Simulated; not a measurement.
# Cl6Ni2Mn, PBE: a self-consistent calculation at fixed positions

Program: an electronic-structure code (development build), plane waves with its own PAW datasets. The cell is a known structure type with other elements put in, at an estimated volume. It was generated, and needn't be a real material.

## Input

Lengths are in Å, energies in eV and positions fractional. Keys for the starting density, mixing and convergence are left out.

```yaml
crystal:
  lattice:
    - [0.0, 4.494749, 4.494749]
    - [4.494749, 0.0, 4.494749]
    - [4.494749, 4.494749, 0.0]
  atoms:
    - { symbol: Cl, position: [0.764, 0.236, 0.236] }
    - { symbol: Cl, position: [0.236, 0.764, 0.236] }
    - { symbol: Cl, position: [0.236, 0.764, 0.764] }
    - { symbol: Cl, position: [0.764, 0.236, 0.764] }
    - { symbol: Cl, position: [0.236, 0.236, 0.764] }
    - { symbol: Cl, position: [0.764, 0.764, 0.236] }
    - { symbol: Ni, position: [0.25, 0.25, 0.25] }
    - { symbol: Ni, position: [0.75, 0.75, 0.75] }
    - { symbol: Mn, position: [0.0, 0.0, 0.0] }
kpoints:
  mp_grid: { grid: [4, 4, 4], shift: [0.0, 0.0, 0.0] }
magnetization:
  spin_polarized: false
scf:
  occupations: { method: fermi_dirac }
  lower_state_search: "off"
hamiltonian:
  pseudopotentials: { kind: paw }
  xc: pbe
basis:
  ecutwfc: 420
```

## Result

- Free energy: -22053.7266 eV per cell, -2450.4141 eV per atom (its zero depends on the PAW datasets)
- Energy extrapolated to zero smearing: -22053.3845 eV per cell
- Valence electrons: 93
- k-points at the start of the run: 8
- Spin: not polarised

Electrons near each atom are the smooth valence density's integral over a sphere (radii in Å: Cl 1.28, Ni 1.38, Mn 1.40). The spheres may overlap, only waves up to 11 Å⁻¹ are summed, and the values aren't ionic charges.

| Atom | Electrons |
|---|---|
| Cl 1 | 6.27 |
| Cl 2 | 6.27 |
| Cl 3 | 6.27 |
| Cl 4 | 6.27 |
| Cl 5 | 6.27 |
| Cl 6 | 6.27 |
| Ni 7 | 16.62 |
| Ni 8 | 16.62 |
| Mn 9 | 15.86 |

Long-wave Fourier components of the smooth valence density, as its integral over the cell times exp(-iG·r), in electrons:

| h k l | d, Å | Re | Im |
|---|---|---|---|
| 0 0 1 | 5.190 | 15.9 | 0.00 |
| 0 1 0 | 5.190 | 15.9 | 0.00 |
| 1 0 0 | 5.190 | 15.9 | 0.00 |
| 1 1 1 | 5.190 | 15.9 | 0.00 |
| 0 1 1 | 4.495 | -8.21 | 0.00 |
| 1 0 1 | 4.495 | -8.21 | 0.00 |
| 1 1 0 | 4.495 | -8.21 | 0.00 |
| 1 2 1 | 3.178 | 31.0 | 0.00 |
| 2 1 1 | 3.178 | 31.0 | 0.00 |
| 0 1 -1 | 3.178 | 31.0 | 0.00 |
| 1 0 -1 | 3.178 | 31.0 | 0.00 |
| 1 1 2 | 3.178 | 31.0 | 0.00 |
| 1 -1 0 | 3.178 | 31.0 | 0.00 |
| 0 1 2 | 2.710 | 9.19 | 0.00 |

This state isn't known to be the ground state.
